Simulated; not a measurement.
# Au4Eu2, a composed functional: a self-consistent calculation at fixed positions

Program: an electronic-structure code (development build), plane waves with its own PAW datasets. The cell is a known structure type with other elements put in, at an estimated volume. It was generated, and needn't be a real material.

## Input

Lengths are in Å, energies in eV and positions fractional. Keys for the starting density, mixing and convergence are left out.

```yaml
crystal:
  lattice:
    - [0.0, 3.937522, 3.937522]
    - [3.937522, 0.0, 3.937522]
    - [3.937522, 3.937522, 0.0]
  atoms:
    - { symbol: Au, position: [0.625, 0.625, 0.625] }
    - { symbol: Au, position: [0.125, 0.625, 0.625] }
    - { symbol: Au, position: [0.625, 0.625, 0.125] }
    - { symbol: Au, position: [0.625, 0.125, 0.625] }
    - { symbol: Eu, position: [0.0, 0.0, 0.0] }
    - { symbol: Eu, position: [0.25, 0.25, 0.25] }
kpoints:
  mp_grid: { grid: [2, 2, 2], shift: [0, 0, 0] }
magnetization:
  spin_polarized: false
scf:
  occupations: { method: fermi_dirac }
hamiltonian:
  pseudopotentials: { kind: paw }
  xc:
    exchange: pbe
    correlation: pbe
    exx: { coeff: 0.389, omega: 0.236 }
basis:
  ecutwfc: 420
```

## Result

The hybrid ran on the mesh above. Its free energy and density were then corrected to a 4×4×4 mesh, by adding the change that a PBE run showed between the two meshes.

- Free energy: -70141.0749 eV per cell, -11690.1791 eV per atom (its zero depends on the PAW datasets)
- Valence electrons: 110
- k-points at the start of the run: 3
- Spin: not polarised

Electrons near each atom are the smooth valence density's integral over a sphere (radii in Å: Au 1.40, Eu 1.40). The spheres may overlap, only waves up to 11 Å⁻¹ are summed, and the values aren't ionic charges.

| Atom | Electrons |
|---|---|
| Au 1 | 18.04 |
| Au 2 | 18.04 |
| Au 3 | 18.04 |
| Au 4 | 18.04 |
| Eu 5 | 14.56 |
| Eu 6 | 14.56 |

Long-wave Fourier components of the smooth valence density, as the integral over the cell of the density times exp(-iG·r), in electrons:

| h k l | d, Å | Re | Im |
|---|---|---|---|
| 0 0 1 | 4.547 | -9.03 | 9.03 |
| 0 1 0 | 4.547 | -9.03 | 9.03 |
| 1 0 0 | 4.547 | -9.03 | 9.03 |
| 1 1 1 | 4.547 | -9.03 | -9.03 |
| 1 2 1 | 2.784 | 17.5 | 0.00 |
| 2 1 1 | 2.784 | 17.5 | 0.00 |
| 0 1 -1 | 2.784 | 17.5 | 0.00 |
| 1 0 -1 | 2.784 | 17.5 | 0.00 |
| 1 1 2 | 2.784 | 17.5 | 0.00 |
| 1 -1 0 | 2.784 | 17.5 | 0.00 |
| 1 1 -1 | 2.374 | 20.3 | -20.3 |
| 1 2 0 | 2.374 | 20.3 | 20.3 |
| 1 2 2 | 2.374 | 20.3 | -20.3 |
| 2 1 0 | 2.374 | 20.3 | 20.3 |

This state isn't known to be the ground state. Spin polarisation was switched off, and a magnetic state may lie much lower.
